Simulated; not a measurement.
# In3AuHf2, a composed functional: a self-consistent calculation at fixed positions

Program: an electronic-structure code (development build), plane waves with its own PAW datasets. The cell is a known structure type with other elements put in, then strained and with its atoms displaced. It was generated, and needn't be a real material.

## Input

Lengths are in Å, energies in eV and positions fractional. Keys for the starting density, mixing and convergence are left out.

```yaml
crystal:
  lattice:
    - [3.895537, 0.000432, -0.001157]
    - [0.000432, 3.87996, 0.004067]
    - [-0.002535, 0.008913, 8.539688]
  atoms:
    - { symbol: In, position: [0.469053, 0.513628, 0.035398] }
    - { symbol: Au, position: [0.932221, 0.96894, 0.008025] }
    - { symbol: Hf, position: [0.067508, 0.534949, 0.715628] }
    - { symbol: Hf, position: [0.493632, 0.950311, 0.256958] }
    - { symbol: In, position: [0.947636, 0.434312, 0.384681] }
    - { symbol: In, position: [0.468876, 0.070291, 0.604409] }
kpoints:
  mp_grid: { grid: [5, 5, 2], shift: [0.0, 0.0, 0.0] }
magnetization:
  spin_polarized: false
scf:
  occupations: { method: methfessel_paxton, width: 0.0657 }
  lower_state_search: "off"
hamiltonian:
  pseudopotentials: { kind: paw }
  xc:
    exchange: { pbe: { weight: 1.0, kappa: 0.694, mu: 0.1912 } }
    correlation: pbe
basis:
  ecutwfc: 420
```

## Result

- Free energy: -61172.3691 eV per cell, -10195.3949 eV per atom (its zero depends on the PAW datasets)
- Energy extrapolated to zero smearing: -61172.3685 eV per cell
- Valence electrons: 110
- k-points at the start of the run: 26
- Spin: not polarised

Electrons near each atom are the smooth valence density's integral over a sphere (radii in Å: In 1.40, Au 1.40, Hf 1.40). The spheres may overlap, only waves up to 11 Å⁻¹ are summed, and the values aren't ionic charges.

| Atom | Electrons |
|---|---|
| In 1 | 11.85 |
| Au 2 | 18.02 |
| Hf 3 | 23.94 |
| Hf 4 | 24.12 |
| In 5 | 11.69 |
| In 6 | 11.77 |

Long-wave Fourier components of the smooth valence density, as its integral over the cell times exp(-iG·r), in electrons:

| h k l | d, Å | Re | Im |
|---|---|---|---|
| 0 0 1 | 8.540 | 4.66 | -4.74 |
| 0 0 2 | 4.270 | -12.7 | -12.4 |
| 1 0 0 | 3.896 | 1.65 | -3.80 |
| 0 1 0 | 3.880 | 4.10 | 6.38 |
| 1 0 -1 | 3.545 | -8.28 | -21.9 |
| 1 0 1 | 3.543 | 11.3 | 31.6 |
| 0 1 1 | 3.535 | 9.69 | -17.4 |
| 0 1 -1 | 3.530 | 5.54 | 32.8 |
| 1 0 -2 | 2.879 | 12.4 | 2.39 |
| 1 0 2 | 2.877 | -1.05 | 18.1 |
| 0 1 2 | 2.874 | 5.73 | -9.40 |
| 0 1 -2 | 2.869 | 2.78 | -4.22 |
| 0 0 3 | 2.847 | 35.7 | -2.16 |
| 1 1 0 | 2.749 | -24.5 | 8.19 |

This state isn't known to be the ground state.
